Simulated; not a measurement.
# Hg8Cl8, a composed functional: a self-consistent calculation at fixed positions

Program: an electronic-structure code (development build), plane waves with its own PAW datasets. The cell is a known structure type with other elements put in, at an estimated volume, with no exact symmetry. It was generated, and needn't be a real material.

## Input

Lengths are in Å, energies in eV and positions fractional. Keys for the starting density, mixing and convergence are left out.

```yaml
crystal:
  lattice:
    - [0.02913588, 6.30951882, 0.0245341]
    - [6.4207649, -3.12526664, -0.00057887]
    - [2.72147786, -0.02533445, -9.79167354]
  atoms:
    - { symbol: Hg, position: [0.498982, 0.47925, 0.014532] }
    - { symbol: Hg, position: [0.967713, 0.503097, 0.481051] }
    - { symbol: Hg, position: [0.608636, 0.017057, 0.755247] }
    - { symbol: Hg, position: [0.424398, 0.006646, 0.252679] }
    - { symbol: Hg, position: [0.167035, 0.905157, 0.878855] }
    - { symbol: Hg, position: [0.240608, 0.088324, 0.619074] }
    - { symbol: Hg, position: [0.83829, 0.099488, 0.10614] }
    - { symbol: Hg, position: [0.785504, 0.899151, 0.414594] }
    - { symbol: Cl, position: [0.263317, 0.1551, 0.046448] }
    - { symbol: Cl, position: [0.130866, 0.844934, 0.428608] }
    - { symbol: Cl, position: [0.751319, 0.879588, 0.928225] }
    - { symbol: Cl, position: [0.863212, 0.154757, 0.571275] }
    - { symbol: Cl, position: [0.476534, 0.380945, 0.35893] }
    - { symbol: Cl, position: [0.143028, 0.610762, 0.136324] }
    - { symbol: Cl, position: [0.473536, 0.60927, 0.637673] }
    - { symbol: Cl, position: [0.879843, 0.354875, 0.840929] }
kpoints:
  mp_grid: { grid: [3, 3, 2], shift: [0.0, 0.0, 0.5] }
magnetization:
  spin_polarized: false
scf:
  occupations: { method: fermi_dirac }
hamiltonian:
  pseudopotentials: { kind: paw }
  xc:
    exchange: { pbe: { weight: 1.0, kappa: 0.453, mu: 0.1167 } }
    correlation: { pbe: 1.0 }
basis:
  ecutwfc: 420
```

## Result

- Free energy: -117503.7102 eV per cell, -7343.9819 eV per atom (its zero depends on the PAW datasets)
- Energy extrapolated to zero smearing: -117503.6198 eV per cell
- Valence electrons: 216
- k-points at the start of the run: 9
- Spin: not polarised

Electrons near each atom are the smooth valence density's integral over a sphere (radii in Å: Hg 1.40, Cl 1.28). The spheres may overlap, only waves up to 11 Å⁻¹ are summed, and the values aren't ionic charges.

| Atom | Electrons |
|---|---|
| Hg 1 | 18.75 |
| Hg 2 | 18.83 |
| Hg 3 | 18.97 |
| Hg 4 | 18.68 |
| Hg 5 | 18.63 |
| Hg 6 | 18.62 |
| Hg 7 | 18.56 |
| Hg 8 | 18.65 |
| Cl 9 | 6.55 |
| Cl 10 | 6.64 |
| Cl 11 | 6.44 |
| Cl 12 | 6.55 |
| Cl 13 | 6.08 |
| Cl 14 | 6.09 |
| Cl 15 | 6.10 |
| Cl 16 | 6.15 |

Long-wave Fourier components of the smooth valence density, as the integral over the cell of the density times exp(-iG·r), in electrons:

| h k l | d, Å | Re | Im |
|---|---|---|---|
| 0 0 1 | 9.796 | -1.39 | 1.99 |
| 0 1 0 | 6.203 | 54.9 | -5.80 |
| 0 1 1 | 6.014 | 2.05 | 2.10 |
| 1 0 0 | 5.649 | -3.22 | 3.40 |
| 1 -1 0 | 5.599 | -5.89 | -4.11 |
| 1 0 1 | 5.155 | -12.2 | -2.65 |
| 1 -1 -1 | 5.151 | 4.27 | 4.41 |
| 0 0 2 | 4.898 | 22.0 | 1.71 |
| 0 1 -1 | 4.705 | -0.47 | -14.3 |
| 1 0 -1 | 4.668 | -25.6 | -5.48 |
| 1 -1 1 | 4.615 | 16.1 | 4.21 |
| 0 1 2 | 4.465 | -72.6 | 4.55 |
| 1 -1 -2 | 3.943 | 18.6 | 4.30 |
| 1 0 2 | 3.929 | 20.4 | 14.3 |

This state isn't known to be the ground state.
